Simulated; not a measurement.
# Cd6Ga2, r2SCAN: a self-consistent calculation at fixed positions

Program: an electronic-structure code (development build), plane waves with its own PAW datasets. The cell is a known structure type with other elements put in, at an estimated volume. It was generated, and needn't be a real material.

## Input

Lengths are in Å, energies in eV and positions fractional. Keys for the starting density, mixing and convergence are left out.

```yaml
crystal:
  lattice:
    - [6.898928, 0.0, 0.0]
    - [-3.449464, 5.974648, 0.0]
    - [0.0, 0.0, 3.938239]
  atoms:
    - { symbol: Cd, position: [0.3877, 0.3019, 0.25] }
    - { symbol: Cd, position: [0.0858, 0.3877, 0.75] }
    - { symbol: Cd, position: [0.6981, 0.0858, 0.25] }
    - { symbol: Cd, position: [0.6123, 0.6981, 0.75] }
    - { symbol: Cd, position: [0.9142, 0.6123, 0.25] }
    - { symbol: Cd, position: [0.3019, 0.9142, 0.75] }
    - { symbol: Ga, position: [0.3333, 0.6667, 0.25] }
    - { symbol: Ga, position: [0.6666, 0.3333, 0.75] }
kpoints:
  mp_grid: { grid: [3, 3, 5], shift: [0.0, 0.0, 0.5] }
magnetization:
  spin_polarized: false
scf:
  occupations: { method: fermi_dirac }
  lower_state_search: "off"
hamiltonian:
  pseudopotentials: { kind: paw }
  xc: r2scan
basis:
  ecutwfc: 500
```

## Result

- Free energy: -57187.1189 eV per cell, -7148.3899 eV per atom (its zero depends on the PAW datasets)
- Energy extrapolated to zero smearing: -57187.0617 eV per cell
- Valence electrons: 146
- k-points at the start of the run: 15
- Spin: not polarised

Electrons near each atom are the smooth valence density's integral over a sphere (radii in Å: Cd 1.40, Ga 1.40). The spheres may overlap, only waves up to 11 Å⁻¹ are summed, and the values aren't ionic charges.

| Atom | Electrons |
|---|---|
| Cd 1 | 18.84 |
| Cd 2 | 18.84 |
| Cd 3 | 18.84 |
| Cd 4 | 18.84 |
| Cd 5 | 18.84 |
| Cd 6 | 18.84 |
| Ga 7 | 12.30 |
| Ga 8 | 12.30 |

Long-wave Fourier components of the smooth valence density, as its integral over the cell times exp(-iG·r), in electrons:

| h k l | d, Å | Re | Im |
|---|---|---|---|
| 0 1 0 | 5.975 | -19.6 | 0.00 |
| 1 0 0 | 5.975 | -19.6 | 0.00 |
| 1 -1 0 | 5.975 | -19.6 | 0.00 |
| 1 1 0 | 3.450 | -14.0 | 0.01 |
| 1 -2 0 | 3.450 | -14.0 | 0.01 |
| 2 -1 0 | 3.450 | -14.0 | 0.01 |
| 0 1 1 | 3.288 | -6.59 | 0.00 |
| 0 1 -1 | 3.288 | 6.59 | 0.00 |
| 1 0 1 | 3.288 | 6.59 | -0.01 |
| 1 0 -1 | 3.288 | -6.59 | 0.01 |
| 1 -1 1 | 3.288 | -6.59 | 0.01 |
| 1 -1 -1 | 3.288 | 6.59 | -0.01 |
| 0 2 0 | 2.987 | -13.4 | 0.00 |
| 2 0 0 | 2.987 | -13.4 | -0.01 |

This state isn't known to be the ground state.
